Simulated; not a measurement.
# B2Br, RPBE with spin-orbit coupling: a self-consistent calculation at fixed positions

Program: an electronic-structure code (development build), plane waves with its own PAW datasets. The cell is a known structure type with other elements put in, at an estimated volume. It was generated, and needn't be a real material.

## Input

Lengths are in Å, energies in eV and positions fractional. Keys for the starting density, mixing and convergence are left out.

```yaml
crystal:
  lattice:
    - [3.358261, 0.0, 0.0]
    - [-1.67913, 2.908343, 0.0]
    - [0.0, 0.0, 3.626922]
  atoms:
    - { symbol: B, position: [0.3333, 0.6667, 0.5] }
    - { symbol: B, position: [0.6666, 0.3333, 0.5] }
    - { symbol: Br, position: [0.0, 0.0, 0.0] }
kpoints:
  mp_grid: { grid: [6, 6, 5], shift: [0.0, 0.0, 0.5] }
magnetization:
  noncollinear: true
  spin_orbit: true
scf:
  occupations: { method: cold, width: 0.0486 }
hamiltonian:
  pseudopotentials: { kind: paw_fr }
  xc: rpbe
basis:
  ecutwfc: 420
```

## Result

- Free energy: -3099.4199 eV per cell, -1033.1400 eV per atom (its zero depends on the PAW datasets)
- Energy extrapolated to zero smearing: -3099.4197 eV per cell
- Valence electrons: 13
- k-points at the start of the run: 39
- Spin: spinor wavefunctions, with every site's spin moment under 0.01 μB

Electrons near each atom are the smooth valence density's integral over a sphere (radii in Å: B 1.15, Br 1.40). The spheres may overlap, only waves up to 11 Å⁻¹ are summed, and the values aren't ionic charges.

| Atom | Electrons |
|---|---|
| B 1 | 2.65 |
| B 2 | 2.65 |
| Br 3 | 6.12 |

Long-wave Fourier components of the smooth valence density, as its integral over the cell times exp(-iG·r), in electrons:

| h k l | d, Å | Re | Im |
|---|---|---|---|
| 0 0 1 | 3.627 | 0.25 | 0.00 |
| 0 1 0 | 2.908 | 1.41 | 0.00 |
| 1 0 0 | 2.908 | 1.41 | 0.00 |
| 1 -1 0 | 2.908 | 1.41 | 0.00 |
| 0 1 1 | 2.269 | 2.09 | 0.00 |
| 0 1 -1 | 2.269 | 2.09 | 0.00 |
| 1 0 1 | 2.269 | 2.09 | 0.00 |
| 1 0 -1 | 2.269 | 2.09 | 0.00 |
| 1 -1 1 | 2.269 | 2.09 | 0.00 |
| 1 -1 -1 | 2.269 | 2.09 | 0.00 |
| 0 0 2 | 1.813 | 1.33 | 0.00 |
| 1 1 0 | 1.679 | 0.18 | 0.00 |
| 1 -2 0 | 1.679 | 0.18 | 0.00 |
| 2 -1 0 | 1.679 | 0.18 | 0.00 |

This state isn't known to be the ground state.
